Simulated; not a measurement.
# Tl3Se3As, revPBE0: a self-consistent calculation at fixed positions

Program: an electronic-structure code (development build), plane waves with its own PAW datasets. The cell is strained, with displaced atoms. It was generated, and needn't be a real material.

## Input

Lengths are in Å, energies in eV and positions fractional. Keys for the starting density, mixing and convergence are left out.

```yaml
crystal:
  lattice:
    - [5.024488, 2.880339, 2.375505]
    - [-4.980625, 2.892811, 2.268937]
    - [0.032733, -5.806834, 2.362795]
  atoms:
    - { symbol: Tl, position: [0.173453, 0.219102, 0.604681] }
    - { symbol: Tl, position: [0.589295, 0.191936, 0.170305] }
    - { symbol: Tl, position: [0.156116, 0.532566, 0.167684] }
    - { symbol: Se, position: [0.661565, 0.716575, 0.017118] }
    - { symbol: Se, position: [0.024737, 0.643841, 0.659626] }
    - { symbol: Se, position: [0.629006, 0.022112, 0.650337] }
    - { symbol: As, position: [0.753121, 0.78381, 0.753077] }
kpoints:
  mp_grid: { grid: [2, 2, 2], shift: [0, 0, 0] }
magnetization:
  spin_polarized: false
scf:
  occupations: { method: fermi_dirac }
hamiltonian:
  pseudopotentials: { kind: paw }
  xc: revpbe0
basis:
  ecutwfc: 420
```

## Result

The hybrid ran on the mesh above. Its free energy and density were then corrected to a 4×4×4 mesh, by adding the change that a revPBE run showed between the two meshes.

- Free energy: -55637.8776 eV per cell, -7948.2682 eV per atom (its zero depends on the PAW datasets)
- Valence electrons: 102
- k-points at the start of the run: 8
- Spin: not polarised

Electrons near each atom are the smooth valence density's integral over a sphere (radii in Å: Tl 1.40, Se 1.40, As 1.40). The spheres may overlap, only waves up to 11 Å⁻¹ are summed, and the values aren't ionic charges.

| Atom | Electrons |
|---|---|
| Tl 1 | 11.16 |
| Tl 2 | 11.18 |
| Tl 3 | 11.15 |
| Se 4 | 15.40 |
| Se 5 | 15.06 |
| Se 6 | 15.32 |
| As 7 | 15.06 |

Long-wave Fourier components of the smooth valence density, as the integral over the cell of the density times exp(-iG·r), in electrons:

| h k l | d, Å | Re | Im |
|---|---|---|---|
| 1 0 0 | 5.485 | -1.15 | 20.6 |
| 0 0 1 | 5.480 | 0.35 | 22.9 |
| 0 1 0 | 5.390 | 0.55 | 17.6 |
| 0 1 -1 | 5.020 | 8.08 | -0.21 |
| 1 0 -1 | 5.010 | 0.77 | 2.38 |
| 1 -1 0 | 5.002 | -1.04 | 10.0 |
| 1 -1 1 | 3.728 | 8.00 | 13.2 |
| 1 1 -1 | 3.678 | 6.11 | 15.4 |
| 1 -1 -1 | 3.661 | 11.3 | -7.44 |
| 1 0 1 | 3.275 | -23.8 | 18.1 |
| 1 1 0 | 3.239 | -37.7 | 23.2 |
| 0 1 1 | 3.232 | -24.2 | 21.1 |
| 0 1 -2 | 2.994 | 0.13 | -0.15 |
| 2 -1 0 | 2.988 | -5.47 | 1.92 |

This state isn't known to be the ground state.
